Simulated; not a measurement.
# O4Na2Cr2, PBE: a self-consistent calculation at fixed positions

Program: an electronic-structure code (development build), plane waves with its own PAW datasets. The cell is a known structure type with other elements put in, then strained and with its atoms displaced. It was generated, and needn't be a real material.

## Input

Lengths are in Å, energies in eV and positions fractional. Keys for the starting density, mixing and convergence are left out.

```yaml
crystal:
  lattice:
    - [4.721146, 0.068565, -0.004792]
    - [0.040995, 2.923704, 0.074082]
    - [-0.006339, 0.163906, 6.288907]
  atoms:
    - { symbol: O, position: [0.231753, 0.752819, 0.87465] }
    - { symbol: O, position: [0.783305, 0.274068, 0.12457] }
    - { symbol: Na, position: [0.270702, 0.258506, 0.161262] }
    - { symbol: Na, position: [0.739597, 0.804325, 0.877201] }
    - { symbol: Cr, position: [0.267722, 0.22736, 0.645953] }
    - { symbol: Cr, position: [0.745903, 0.787274, 0.383691] }
    - { symbol: O, position: [0.224148, 0.72498, 0.371058] }
    - { symbol: O, position: [0.709868, 0.235968, 0.606605] }
kpoints:
  mp_grid: { grid: [4, 6, 3], shift: [0.0, 0.0, 0.0] }
magnetization:
  spin_polarized: false
scf:
  occupations: { method: fermi_dirac }
  lower_state_search: "off"
hamiltonian:
  pseudopotentials: { kind: paw }
  xc: pbe
basis:
  ecutwfc: 420
```

## Result

- Free energy: -11997.1246 eV per cell, -1499.6406 eV per atom (its zero depends on the PAW datasets)
- Energy extrapolated to zero smearing: -11996.9489 eV per cell
- Valence electrons: 70
- k-points at the start of the run: 38
- Spin: not polarised

Electrons near each atom are the smooth valence density's integral over a sphere (radii in Å: O 0.95, Na 1.40, Cr 1.40). The spheres may overlap, only waves up to 11 Å⁻¹ are summed, and the values aren't ionic charges.

| Atom | Electrons |
|---|---|
| O 1 | 5.59 |
| O 2 | 5.57 |
| Na 3 | 9.05 |
| Na 4 | 8.84 |
| Cr 5 | 13.32 |
| Cr 6 | 13.31 |
| O 7 | 5.59 |
| O 8 | 5.65 |

Long-wave Fourier components of the smooth valence density, as its integral over the cell times exp(-iG·r), in electrons:

| h k l | d, Å | Re | Im |
|---|---|---|---|
| 0 0 1 | 6.283 | -6.85 | -0.30 |
| 1 0 0 | 4.720 | -1.80 | -0.09 |
| 1 0 -1 | 3.779 | -2.89 | 1.56 |
| 1 0 1 | 3.768 | 6.21 | -2.49 |
| 0 0 2 | 3.141 | -3.44 | 1.05 |
| 0 1 0 | 2.920 | 4.40 | -0.55 |
| 0 1 1 | 2.701 | 1.26 | 2.92 |
| 1 0 -2 | 2.619 | 12.9 | 4.89 |
| 1 0 2 | 2.611 | -12.2 | 9.47 |
| 0 1 -1 | 2.597 | -3.32 | -2.26 |
| 1 1 0 | 2.515 | -13.3 | 5.82 |
| 1 -1 0 | 2.452 | 12.0 | 1.04 |
| 1 1 1 | 2.370 | 3.06 | -2.11 |
| 2 0 0 | 2.360 | -40.6 | -0.20 |

This state isn't known to be the ground state.
